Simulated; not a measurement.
# Tl2Sn2In4, a composed functional: a self-consistent calculation at fixed positions

Program: an electronic-structure code (development build), plane waves with its own PAW datasets. The cell is a known structure type with other elements put in, at an estimated volume. It was generated, and needn't be a real material.

## Input

Lengths are in Å, energies in eV and positions fractional. Keys for the starting density, mixing and convergence are left out.

```yaml
crystal:
  lattice:
    - [0.0, 0.0, 6.627915]
    - [4.158844, -4.158844, 3.313958]
    - [4.158844, 4.158844, -3.313958]
  atoms:
    - { symbol: Tl, position: [0.25, 0.0, 0.0] }
    - { symbol: Tl, position: [0.75, 0.0, 0.0] }
    - { symbol: Sn, position: [0.75, 0.5, 0.5] }
    - { symbol: Sn, position: [0.25, 0.5, 0.5] }
    - { symbol: In, position: [0.657, 0.5, 0.814] }
    - { symbol: In, position: [0.157, 0.186, 0.5] }
    - { symbol: In, position: [0.343, 0.5, 0.186] }
    - { symbol: In, position: [0.843, 0.814, 0.5] }
kpoints:
  mp_grid: { grid: [4, 3, 3], shift: [0.0, 0.5, 0.5] }
magnetization:
  spin_polarized: false
scf:
  occupations: { method: fermi_dirac }
  lower_state_search: "off"
hamiltonian:
  pseudopotentials: { kind: paw }
  xc: { exchange: { b88: 0.66, rpw86: 0.34 }, correlation: lyp }
basis:
  ecutwfc: 420
```

## Result

- Free energy: -57559.0237 eV per cell, -7194.8780 eV per atom (its zero depends on the PAW datasets)
- Energy extrapolated to zero smearing: -57558.9800 eV per cell
- Valence electrons: 106
- k-points at the start of the run: 14
- Spin: not polarised

Electrons near each atom are the smooth valence density's integral over a sphere (radii in Å: Tl 1.40, Sn 1.40, In 1.40). The spheres may overlap, only waves up to 11 Å⁻¹ are summed, and the values aren't ionic charges.

| Atom | Electrons |
|---|---|
| Tl 1 | 11.24 |
| Tl 2 | 11.24 |
| Sn 3 | 12.81 |
| Sn 4 | 12.81 |
| In 5 | 11.70 |
| In 6 | 11.70 |
| In 7 | 11.70 |
| In 8 | 11.70 |

Long-wave Fourier components of the smooth valence density, as its integral over the cell times exp(-iG·r), in electrons:

| h k l | d, Å | Re | Im |
|---|---|---|---|
| 0 0 1 | 5.881 | -15.5 | 0.00 |
| 0 1 0 | 5.881 | -15.5 | 0.00 |
| 0 1 1 | 4.159 | 23.8 | 0.00 |
| 0 1 -1 | 4.159 | 23.8 | 0.00 |
| 2 1 -1 | 3.314 | -0.33 | 0.00 |
| 1 0 1 | 3.244 | -24.8 | 0.00 |
| 1 0 -2 | 3.244 | 24.8 | 0.00 |
| 1 1 1 | 3.244 | 24.8 | 0.00 |
| 1 2 0 | 3.244 | -24.8 | 0.00 |
| 1 -1 0 | 3.244 | 24.8 | 0.00 |
| 1 -1 -1 | 3.244 | -24.8 | 0.00 |
| 1 1 -2 | 3.244 | -24.8 | 0.00 |
| 1 2 -1 | 3.244 | 24.8 | 0.00 |
| 0 0 2 | 2.941 | 34.2 | 0.00 |

This state isn't known to be the ground state.
